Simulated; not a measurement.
# RbPr2CoO5, PBE: a self-consistent calculation at fixed positions

Program: an electronic-structure code (development build), plane waves with its own PAW datasets. The cell is a known structure type with other elements put in, then strained and with its atoms displaced. It was generated, and needn't be a real material.

## Input

Lengths are in Å, energies in eV and positions fractional. Keys for the starting density, mixing and convergence are left out.

```yaml
crystal:
  lattice:
    - [-0.046582, 5.949659, -0.020297]
    - [3.908347, -0.029892, 0.022941]
    - [1.895444, 2.980003, -6.012946]
  atoms:
    - { symbol: Rb, position: [0.992521, 0.04999, 0.008893] }
    - { symbol: Pr, position: [0.654905, 0.200397, 0.630525] }
    - { symbol: Pr, position: [0.299624, 0.852436, 0.417926] }
    - { symbol: Co, position: [0.484862, 0.456484, 0.015121] }
    - { symbol: O, position: [0.502304, 0.975366, 0.023807] }
    - { symbol: O, position: [0.098285, 0.354888, 0.279306] }
    - { symbol: O, position: [0.605973, 0.372271, 0.330873] }
    - { symbol: O, position: [0.906225, 0.656685, 0.666708] }
    - { symbol: O, position: [0.407549, 0.629995, 0.71344] }
kpoints:
  mp_grid: { grid: [4, 5, 3], shift: [0.5, 0.5, 0.0] }
magnetization:
  spin_polarized: false
scf:
  occupations: { method: fermi_dirac }
  lower_state_search: "off"
hamiltonian:
  pseudopotentials: { kind: paw }
  xc: pbe
basis:
  ecutwfc: 420
```

## Result

- Free energy: -25106.5600 eV per cell, -2789.6178 eV per atom (its zero depends on the PAW datasets)
- Energy extrapolated to zero smearing: -25106.1669 eV per cell
- Valence electrons: 82
- k-points at the start of the run: 30
- Spin: not polarised

Electrons near each atom are the smooth valence density's integral over a sphere (radii in Å: Rb 1.40, Pr 1.40, Co 1.39, O 0.95). The spheres may overlap, only waves up to 11 Å⁻¹ are summed, and the values aren't ionic charges.

| Atom | Electrons |
|---|---|
| Rb 1 | 7.50 |
| Pr 2 | 10.54 |
| Pr 3 | 10.46 |
| Co 4 | 16.67 |
| O 5 | 5.68 |
| O 6 | 5.51 |
| O 7 | 5.60 |
| O 8 | 5.59 |
| O 9 | 5.63 |

Long-wave Fourier components of the smooth valence density, as its integral over the cell times exp(-iG·r), in electrons:

| h k l | d, Å | Re | Im |
|---|---|---|---|
| 0 0 1 | 6.014 | 4.57 | -0.47 |
| 1 0 1 | 5.346 | -17.8 | -2.27 |
| 1 0 0 | 5.318 | -22.0 | -1.96 |
| 0 1 0 | 3.729 | -9.61 | -5.41 |
| 0 1 1 | 3.704 | -10.9 | -5.33 |
| 1 0 2 | 3.335 | -3.53 | -0.60 |
| 1 0 -1 | 3.314 | -1.88 | 0.04 |
| 1 -1 0 | 3.289 | 1.59 | -3.80 |
| 1 1 1 | 3.243 | -1.35 | 4.56 |
| 0 0 2 | 3.007 | 10.4 | -5.37 |
| 2 0 1 | 2.974 | 13.9 | 2.73 |
| 1 -1 1 | 2.902 | 19.3 | 3.60 |
| 1 -1 -1 | 2.870 | 18.6 | 6.43 |
| 1 1 0 | 2.862 | 17.5 | 2.72 |

This state isn't known to be the ground state.
